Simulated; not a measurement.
# Ir5Th, r2SCAN: a self-consistent calculation at fixed positions

Program: an electronic-structure code (development build), plane waves with its own PAW datasets. The cell is a known structure type with other elements put in, at an estimated volume. It was generated, and needn't be a real material.

## Input

Lengths are in Å, energies in eV and positions fractional. Keys for the starting density, mixing and convergence are left out.

```yaml
crystal:
  lattice:
    - [5.309955, 0.0, 0.0]
    - [-2.654977, 4.598556, 0.0]
    - [0.0, 0.0, 4.320572]
  atoms:
    - { symbol: Ir, position: [0.5, 0.0, 0.5] }
    - { symbol: Ir, position: [0.5, 0.5, 0.5] }
    - { symbol: Ir, position: [0.0, 0.5, 0.5] }
    - { symbol: Ir, position: [0.3333, 0.6667, 0.0] }
    - { symbol: Ir, position: [0.6666, 0.3333, 0.0] }
    - { symbol: Th, position: [0.0, 0.0, 0.0] }
kpoints:
  mp_grid: { grid: [4, 4, 4], shift: [0.0, 0.0, 0.5] }
magnetization:
  spin_polarized: false
scf:
  occupations: { method: fermi_dirac, width: 0.0769 }
  lower_state_search: "off"
hamiltonian:
  pseudopotentials: { kind: paw }
  xc: r2scan
basis:
  ecutwfc: 500
```

## Result

- Free energy: -72990.9101 eV per cell, -12165.1517 eV per atom (its zero depends on the PAW datasets)
- Energy extrapolated to zero smearing: -72990.8366 eV per cell
- Valence electrons: 97
- k-points at the start of the run: 14
- Spin: not polarised

Electrons near each atom are the smooth valence density's integral over a sphere (radii in Å: Ir 1.40, Th 1.40). The spheres may overlap, only waves up to 11 Å⁻¹ are summed, and the values aren't ionic charges.

| Atom | Electrons |
|---|---|
| Ir 1 | 16.22 |
| Ir 2 | 16.23 |
| Ir 3 | 16.23 |
| Ir 4 | 16.24 |
| Ir 5 | 16.24 |
| Th 6 | 8.52 |

Long-wave Fourier components of the smooth valence density, as its integral over the cell times exp(-iG·r), in electrons:

| h k l | d, Å | Re | Im |
|---|---|---|---|
| 0 1 0 | 4.599 | -19.7 | 0.00 |
| 1 -1 0 | 4.599 | -19.7 | 0.00 |
| 1 0 0 | 4.599 | -19.7 | 0.00 |
| 0 0 1 | 4.321 | -6.16 | 0.00 |
| 0 1 1 | 3.149 | 4.12 | 0.00 |
| 0 1 -1 | 3.149 | 4.12 | 0.00 |
| 1 -1 1 | 3.149 | 4.12 | 0.00 |
| 1 -1 -1 | 3.149 | 4.12 | 0.00 |
| 1 0 1 | 3.149 | 4.12 | 0.00 |
| 1 0 -1 | 3.149 | 4.12 | 0.00 |
| 1 1 0 | 2.655 | 11.3 | 0.01 |
| 1 -2 0 | 2.655 | 11.3 | 0.01 |
| 2 -1 0 | 2.655 | 11.3 | 0.01 |
| 0 2 0 | 2.299 | 16.0 | 0.00 |

This state isn't known to be the ground state.
